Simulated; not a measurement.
# I6Cs2LiHo, PBE: a self-consistent calculation at fixed positions

Program: an electronic-structure code (development build), plane waves with its own PAW datasets. The cell is a known structure type with other elements put in, at an estimated volume. It was generated, and needn't be a real material.

## Input

Lengths are in Å, energies in eV and positions fractional. Keys for the starting density, mixing and convergence are left out.

```yaml
crystal:
  lattice:
    - [0.0, 5.917799, 5.917799]
    - [5.917799, 0.0, 5.917799]
    - [5.917799, 5.917799, 0.0]
  atoms:
    - { symbol: I, position: [0.75, 0.25, 0.25] }
    - { symbol: I, position: [0.25, 0.75, 0.25] }
    - { symbol: I, position: [0.25, 0.75, 0.75] }
    - { symbol: I, position: [0.75, 0.25, 0.75] }
    - { symbol: I, position: [0.25, 0.25, 0.75] }
    - { symbol: I, position: [0.75, 0.75, 0.25] }
    - { symbol: Cs, position: [0.25, 0.25, 0.25] }
    - { symbol: Cs, position: [0.75, 0.75, 0.75] }
    - { symbol: Li, position: [0.5, 0.5, 0.5] }
    - { symbol: Ho, position: [0.0, 0.0, 0.0] }
kpoints:
  mp_grid: { grid: [3, 3, 3], shift: [0.0, 0.0, 0.0] }
magnetization:
  spin_polarized: true
scf:
  occupations: { method: fermi_dirac }
hamiltonian:
  pseudopotentials: { kind: paw }
  xc: pbe
basis:
  ecutwfc: 420
```

## Result

- Free energy: -67957.1584 eV per cell, -6795.7158 eV per atom (its zero depends on the PAW datasets)
- Energy extrapolated to zero smearing: -67957.1292 eV per cell
- Valence electrons: 144
- k-points at the start of the run: 4
- Spin: collinear
- Total spin moment of the cell: about 4.0 μB

Electrons near each atom are the smooth valence density's integral over a sphere (radii in Å: I 1.40, Cs 1.40, Li 1.40, Ho 1.40). The spheres may overlap, only waves up to 11 Å⁻¹ are summed, and the values aren't ionic charges. The spin moments are the program's own, from other spheres that don't overlap.

| Atom | Electrons | Spin moment, μB |
|---|---|---|
| I 1 | 15.14 | 0.02 |
| I 2 | 15.14 | 0.02 |
| I 3 | 15.14 | 0.02 |
| I 4 | 15.14 | 0.02 |
| I 5 | 15.14 | 0.02 |
| I 6 | 15.14 | 0.02 |
| Cs 7 | 6.65 | 0.00 |
| Cs 8 | 6.65 | 0.00 |
| Li 9 | 2.46 | 0.00 |
| Ho 10 | 18.83 | 3.74 |

Long-wave Fourier components of the smooth valence density, as its integral over the cell times exp(-iG·r), in electrons:

| h k l | d, Å | Re | Im |
|---|---|---|---|
| 0 1 0 | 6.833 | 16.2 | 0.00 |
| 1 0 0 | 6.833 | 16.2 | 0.00 |
| 0 0 1 | 6.833 | 16.2 | 0.00 |
| 1 1 1 | 6.833 | 16.2 | 0.00 |
| 0 1 1 | 5.918 | 36.9 | 0.00 |
| 1 0 1 | 5.918 | 36.9 | 0.00 |
| 1 1 0 | 5.918 | 36.9 | 0.00 |
| 1 -1 0 | 4.184 | 2.31 | 0.00 |
| 0 1 -1 | 4.184 | 2.31 | 0.00 |
| 1 0 -1 | 4.184 | 2.31 | 0.00 |
| 1 2 1 | 4.184 | 2.31 | 0.00 |
| 2 1 1 | 4.184 | 2.31 | 0.00 |
| 1 1 2 | 4.184 | 2.31 | 0.00 |
| 0 2 1 | 3.569 | 13.0 | 0.00 |

This state isn't known to be the ground state. An open f shell has many self-consistent states, and a run often ends in a higher one.
